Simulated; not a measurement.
# Ni5Ce, r2SCAN: a self-consistent calculation at fixed positions

Program: an electronic-structure code (development build), plane waves with its own PAW datasets. The cell is a known structure type with other elements put in, then strained and with its atoms displaced. It was generated, and needn't be a real material.

## Input

Lengths are in Å, energies in eV and positions fractional. Keys for the starting density, mixing and convergence are left out.

```yaml
crystal:
  lattice:
    - [2.43734, 4.310987, -0.015006]
    - [-2.450411, 4.318534, -0.036946]
    - [0.017057, -0.023318, 3.947624]
  atoms:
    - { symbol: Ni, position: [0.35377, 0.32593, 0.983905] }
    - { symbol: Ni, position: [0.67239, 0.652956, 0.945971] }
    - { symbol: Ce, position: [0.014941, 0.979254, 0.021631] }
    - { symbol: Ni, position: [0.494572, 0.494603, 0.502223] }
    - { symbol: Ni, position: [0.515236, 0.961708, 0.508005] }
    - { symbol: Ni, position: [0.011727, 0.490637, 0.496814] }
kpoints:
  mp_grid: { grid: [4, 4, 5], shift: [0.5, 0.0, 0.0] }
magnetization:
  spin_polarized: false
scf:
  occupations: { method: fermi_dirac }
  lower_state_search: standard
hamiltonian:
  pseudopotentials: { kind: paw }
  xc: r2scan
basis:
  ecutwfc: 500
```

## Result

- Free energy: -35817.4456 eV per cell, -5969.5743 eV per atom (its zero depends on the PAW datasets)
- Energy extrapolated to zero smearing: -35817.3212 eV per cell
- Valence electrons: 102
- k-points at the start of the run: 40
- Spin: not polarised

Electrons near each atom are the smooth valence density's integral over a sphere (radii in Å: Ni 1.38, Ce 1.40). The spheres may overlap, only waves up to 11 Å⁻¹ are summed, and the values aren't ionic charges.

| Atom | Electrons |
|---|---|
| Ni 1 | 17.93 |
| Ni 2 | 18.04 |
| Ce 3 | 9.35 |
| Ni 4 | 17.97 |
| Ni 5 | 17.97 |
| Ni 6 | 17.93 |

Long-wave Fourier components of the smooth valence density, as its integral over the cell times exp(-iG·r), in electrons:

| h k l | d, Å | Re | Im |
|---|---|---|---|
| 1 1 0 | 4.314 | -22.0 | -0.47 |
| 0 1 0 | 4.258 | -24.9 | 2.14 |
| 1 0 0 | 4.247 | -25.1 | 0.50 |
| 0 0 1 | 3.947 | -9.49 | 6.37 |
| 1 1 -1 | 2.930 | 3.24 | 5.24 |
| 0 1 -1 | 2.915 | 7.21 | 0.14 |
| 1 1 1 | 2.895 | 8.90 | -1.62 |
| 1 0 1 | 2.894 | 0.51 | -4.29 |
| 1 0 -1 | 2.889 | 6.52 | 4.95 |
| 0 1 1 | 2.876 | 1.98 | -5.90 |
| 1 2 0 | 2.482 | 16.0 | -3.61 |
| 2 1 0 | 2.476 | 15.0 | -2.12 |
| 1 -1 0 | 2.444 | 15.4 | 1.41 |
| 2 2 0 | 2.157 | 21.1 | 4.93 |

This state isn't known to be the ground state.
